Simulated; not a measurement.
# Ti3Ag, PBE: a self-consistent calculation at fixed positions

Program: an electronic-structure code (development build), plane waves with its own PAW datasets. The cell matches entry 1509562 of the Crystallography Open Database, at 1.032 times its volume per atom.

## Input

Lengths are in Å, energies in eV and positions fractional. Keys for the starting density, mixing and convergence are left out.

```yaml
crystal:
  lattice:
    - [4.231849, 0.0, 0.0]
    - [0.0, 4.231849, 0.0]
    - [0.0, 0.0, 3.99231]
  atoms:
    - { symbol: Ti, position: [0.0, 0.5, 0.5] }
    - { symbol: Ti, position: [0.5, 0.0, 0.5] }
    - { symbol: Ag, position: [0.0, 0.0, 0.0] }
    - { symbol: Ti, position: [0.5, 0.5, 0.0] }
kpoints:
  mp_grid: { grid: [4, 4, 5], shift: [0.0, 0.0, 0.0] }
magnetization:
  spin_polarized: false
scf:
  occupations: { method: fermi_dirac }
  lower_state_search: "off"
hamiltonian:
  pseudopotentials: { kind: paw }
  xc: pbe
basis:
  ecutwfc: 420
```

## Result

- Free energy: -15089.2612 eV per cell, -3772.3153 eV per atom (its zero depends on the PAW datasets)
- Energy extrapolated to zero smearing: -15089.1383 eV per cell
- Valence electrons: 55
- k-points at the start of the run: 18
- Spin: not polarised

Electrons near each atom are the smooth valence density's integral over a sphere (radii in Å: Ti 1.40, Ag 1.40). The spheres may overlap, only waves up to 11 Å⁻¹ are summed, and the values aren't ionic charges.

| Atom | Electrons |
|---|---|
| Ti 1 | 10.81 |
| Ti 2 | 10.81 |
| Ag 3 | 18.27 |
| Ti 4 | 10.84 |

Long-wave Fourier components of the smooth valence density, as its integral over the cell times exp(-iG·r), in electrons:

| h k l | d, Å | Re | Im |
|---|---|---|---|
| 0 1 0 | 4.232 | 6.17 | 0.00 |
| 1 0 0 | 4.232 | 6.17 | 0.00 |
| 0 0 1 | 3.992 | 6.07 | 0.00 |
| 1 1 0 | 2.992 | 5.40 | 0.00 |
| 1 -1 0 | 2.992 | 5.40 | 0.00 |
| 0 1 1 | 2.904 | 5.28 | 0.00 |
| 0 1 -1 | 2.904 | 5.28 | 0.00 |
| 1 0 1 | 2.904 | 5.28 | 0.00 |
| 1 0 -1 | 2.904 | 5.28 | 0.00 |
| 1 1 1 | 2.394 | 28.0 | 0.00 |
| 1 1 -1 | 2.394 | 28.0 | 0.00 |
| 1 -1 1 | 2.394 | 28.0 | 0.00 |
| 1 -1 -1 | 2.394 | 28.0 | 0.00 |
| 0 2 0 | 2.116 | 24.4 | 0.00 |

This state isn't known to be the ground state.
